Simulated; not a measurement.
# TiBr2, r2SCAN +U: a self-consistent calculation at fixed positions

Program: an electronic-structure code (development build), plane waves with its own PAW datasets. The cell is a known structure type with other elements put in, at an estimated volume. It was generated, and needn't be a real material.

## Input

Lengths are in Å, energies in eV and positions fractional. Keys for the starting density, mixing and convergence are left out.

```yaml
crystal:
  lattice:
    - [3.876268, 0.0, 0.0]
    - [-1.938134, 3.356949, 0.0]
    - [-1.938134, 1.118983, 6.536456]
  atoms:
    - { symbol: Ti, position: [0.0, 0.0, 0.0] }
    - { symbol: Br, position: [0.25, 0.75, 0.75] }
    - { symbol: Br, position: [0.75, 0.25, 0.25] }
kpoints:
  mp_grid: { grid: [5, 5, 3], shift: [0.0, 0.0, 0.5] }
magnetization:
  spin_polarized: false
scf:
  occupations: { method: fermi_dirac }
  lower_state_search: "off"
hamiltonian:
  pseudopotentials: { kind: paw }
  xc: r2scan
  hubbard:
    projectors: all-electron-ortho-atomic
    sites: [{ species: Ti, l: d, u_eff: 4.5 }]
basis:
  ecutwfc: 500
```

## Result

- Free energy: -8089.6693 eV per cell, -2696.5564 eV per atom (its zero depends on the PAW datasets)
- Energy extrapolated to zero smearing: -8089.6021 eV per cell
- Valence electrons: 26
- k-points at the start of the run: 24
- Spin: not polarised

Electrons near each atom are the smooth valence density's integral over a sphere (radii in Å: Ti 1.40, Br 1.40). The spheres may overlap, only waves up to 11 Å⁻¹ are summed, and the values aren't ionic charges.

| Atom | Electrons |
|---|---|
| Ti 1 | 10.48 |
| Br 2 | 6.15 |
| Br 3 | 6.15 |

Eigenvalues of the Hubbard occupation matrices (for one spin):

- Ti 1 3d: 0.04 0.11 0.11 0.52 0.52

Long-wave Fourier components of the smooth valence density, as its integral over the cell times exp(-iG·r), in electrons:

| h k l | d, Å | Re | Im |
|---|---|---|---|
| 0 0 1 | 6.537 | 10.4 | 0.00 |
| 1 0 0 | 3.309 | 7.68 | 0.00 |
| 0 1 0 | 3.309 | 7.68 | 0.00 |
| 1 -1 -1 | 3.309 | 7.69 | 0.00 |
| 0 0 2 | 3.268 | 1.07 | 0.00 |
| 1 0 -1 | 3.176 | 1.19 | 0.00 |
| 1 -1 0 | 3.176 | 1.19 | 0.00 |
| 0 1 1 | 3.176 | 1.19 | 0.00 |
| 0 1 -1 | 2.770 | 11.7 | 0.00 |
| 1 0 1 | 2.770 | 11.7 | 0.00 |
| 1 -1 -2 | 2.770 | 11.7 | 0.00 |
| 0 1 2 | 2.550 | 6.31 | 0.00 |
| 1 0 -2 | 2.550 | 6.31 | 0.00 |
| 1 -1 1 | 2.550 | 6.31 | 0.00 |

A later search on this cell and these settings reached a state 420 meV per atom lower, so the state above isn't the ground state.
